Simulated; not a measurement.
# GeAg2S4Ba, PBE: a self-consistent calculation at fixed positions

Program: an electronic-structure code (development build), plane waves with its own PAW datasets. The cell is a slab in vacuum. It was generated, and needn't be a real material.

## Input

Lengths are in Å, energies in eV and positions fractional. Keys for the starting density, mixing and convergence are left out.

```yaml
crystal:
  lattice:
    - [6.449976, 0.0, 0.0]
    - [-2.418428, 5.859343, 0.0]
    - [0.0, 0.0, 21.43608633]
  atoms:
    - { symbol: Ge, position: [0.668441, 0.313704, 0.48346001] }
    - { symbol: Ag, position: [0.334623, 0.673287, 0.4121976] }
    - { symbol: Ag, position: [0.00726, 0.947271, 0.5441365] }
    - { symbol: S, position: [0.017814, 0.323382, 0.48205829] }
    - { symbol: S, position: [0.44667, 0.111742, 0.56912066] }
    - { symbol: S, position: [0.493855, 0.112969, 0.39652761] }
    - { symbol: S, position: [0.69841, 0.653737, 0.47057151] }
    - { symbol: Ba, position: [0.382264, 0.584628, 0.60347239] }
kpoints:
  mp_grid: { grid: [3, 3, 1], shift: [0.0, 0.5, 0.0] }
magnetization:
  spin_polarized: false
scf:
  occupations: { method: gaussian, width: 0.1549 }
  lower_state_search: "off"
hamiltonian:
  pseudopotentials: { kind: paw }
  xc: pbe
efield:
  axis: 3
  dipole_correction: true
basis:
  ecutwfc: 420
```

## Result

- Free energy: -29036.0753 eV per cell, -3629.5094 eV per atom (its zero depends on the PAW datasets)
- Energy extrapolated to zero smearing: -29036.0575 eV per cell
- Valence electrons: 86
- k-points at the start of the run: 5
- Spin: not polarised

Electrons near each atom are the smooth valence density's integral over a sphere (radii in Å: Ge 1.40, Ag 1.40, S 1.32, Ba 1.40). The spheres may overlap, only waves up to 11 Å⁻¹ are summed, and the values aren't ionic charges.

| Atom | Electrons |
|---|---|
| Ge 1 | 13.31 |
| Ag 2 | 17.83 |
| Ag 3 | 17.87 |
| S 4 | 5.26 |
| S 5 | 5.25 |
| S 6 | 5.17 |
| S 7 | 5.36 |
| Ba 8 | 7.28 |

Long-wave Fourier components of the smooth valence density, as its integral over the cell times exp(-iG·r), in electrons:

| h k l | d, Å | Re | Im |
|---|---|---|---|
| 0 0 1 | 21.436 | -77.5 | -3.30 |
| 0 0 2 | 10.718 | 55.5 | 5.39 |
| 0 0 3 | 7.145 | -28.6 | -5.25 |
| 1 0 0 | 5.962 | -9.26 | -6.97 |
| 0 1 0 | 5.859 | 0.09 | 5.64 |
| 1 0 1 | 5.744 | 3.89 | 11.0 |
| 1 0 -1 | 5.744 | 8.03 | -3.49 |
| 0 1 1 | 5.652 | 1.90 | 1.89 |
| 0 1 -1 | 5.652 | -3.45 | -8.99 |
| 0 0 4 | 5.359 | 5.68 | 2.64 |
| 1 -1 0 | 5.314 | -1.78 | 0.37 |
| 1 0 2 | 5.210 | 5.50 | -8.66 |
| 1 0 -2 | 5.210 | -1.15 | 17.5 |
| 1 -1 1 | 5.158 | 4.87 | 12.5 |

This state isn't known to be the ground state.
